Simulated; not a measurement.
# S2TlCo2, a composed functional: a self-consistent calculation at fixed positions

Program: an electronic-structure code (development build), plane waves with its own PAW datasets. The cell is a slab in vacuum. It was generated, and needn't be a real material.

## Input

Lengths are in Å, energies in eV and positions fractional. Keys for the starting density, mixing and convergence are left out.

```yaml
crystal:
  lattice:
    - [12.820981, 0.0, 0.0]
    - [0.093893, 3.595531, 0.0]
    - [0.0, 0.0, 17.63705617]
  atoms:
    - { symbol: S, position: [0.103239, 0.253363, 0.51619194] }
    - { symbol: S, position: [0.397763, 0.25224, 0.48193984] }
    - { symbol: Tl, position: [0.754464, 0.310221, 0.50052839] }
    - { symbol: Co, position: [0.500754, 0.745461, 0.51806016] }
    - { symbol: Co, position: [0.003937, 0.738527, 0.50931914] }
kpoints:
  mp_grid: { grid: [2, 5, 1], shift: [0.5, 0.0, 0.0] }
magnetization:
  spin_polarized: false
scf:
  occupations: { method: fermi_dirac }
  lower_state_search: "off"
hamiltonian:
  pseudopotentials: { kind: paw }
  xc: { exchange: r2scan, correlation: pbe }
efield:
  axis: 3
  dipole_correction: true
basis:
  ecutwfc: 500
```

## Result

- Free energy: -23523.4109 eV per cell, -4704.6822 eV per atom (its zero depends on the PAW datasets)
- Energy extrapolated to zero smearing: -23523.2525 eV per cell
- Valence electrons: 59
- k-points at the start of the run: 5
- Spin: not polarised

Electrons near each atom are the smooth valence density's integral over a sphere (radii in Å: S 1.32, Tl 1.40, Co 1.39). The spheres may overlap, only waves up to 11 Å⁻¹ are summed, and the values aren't ionic charges.

| Atom | Electrons |
|---|---|
| S 1 | 5.25 |
| S 2 | 5.12 |
| Tl 3 | 11.13 |
| Co 4 | 16.12 |
| Co 5 | 16.35 |

Long-wave Fourier components of the smooth valence density, as the integral over the cell of the density times exp(-iG·r), in electrons:

| h k l | d, Å | Re | Im |
|---|---|---|---|
| 0 0 1 | 17.637 | -57.9 | 2.84 |
| 1 0 0 | 12.817 | 0.33 | 4.91 |
| 1 0 1 | 10.368 | -0.45 | -4.79 |
| 1 0 -1 | 10.368 | -0.34 | -5.03 |
| 0 0 2 | 8.819 | 54.6 | -5.48 |
| 1 0 2 | 7.265 | 0.70 | 4.75 |
| 1 0 -2 | 7.265 | 0.50 | 5.04 |
| 2 0 0 | 6.408 | 23.3 | -0.31 |
| 2 0 1 | 6.023 | -21.9 | 2.89 |
| 2 0 -1 | 6.023 | -24.0 | -2.24 |
| 0 0 3 | 5.879 | -49.8 | 7.78 |
| 1 0 3 | 5.344 | -1.04 | -4.84 |
| 1 0 -3 | 5.344 | -0.79 | -4.87 |
| 2 0 2 | 5.184 | 20.1 | -5.33 |

This state isn't known to be the ground state. Spin polarisation was switched off, and a magnetic state may lie much lower.
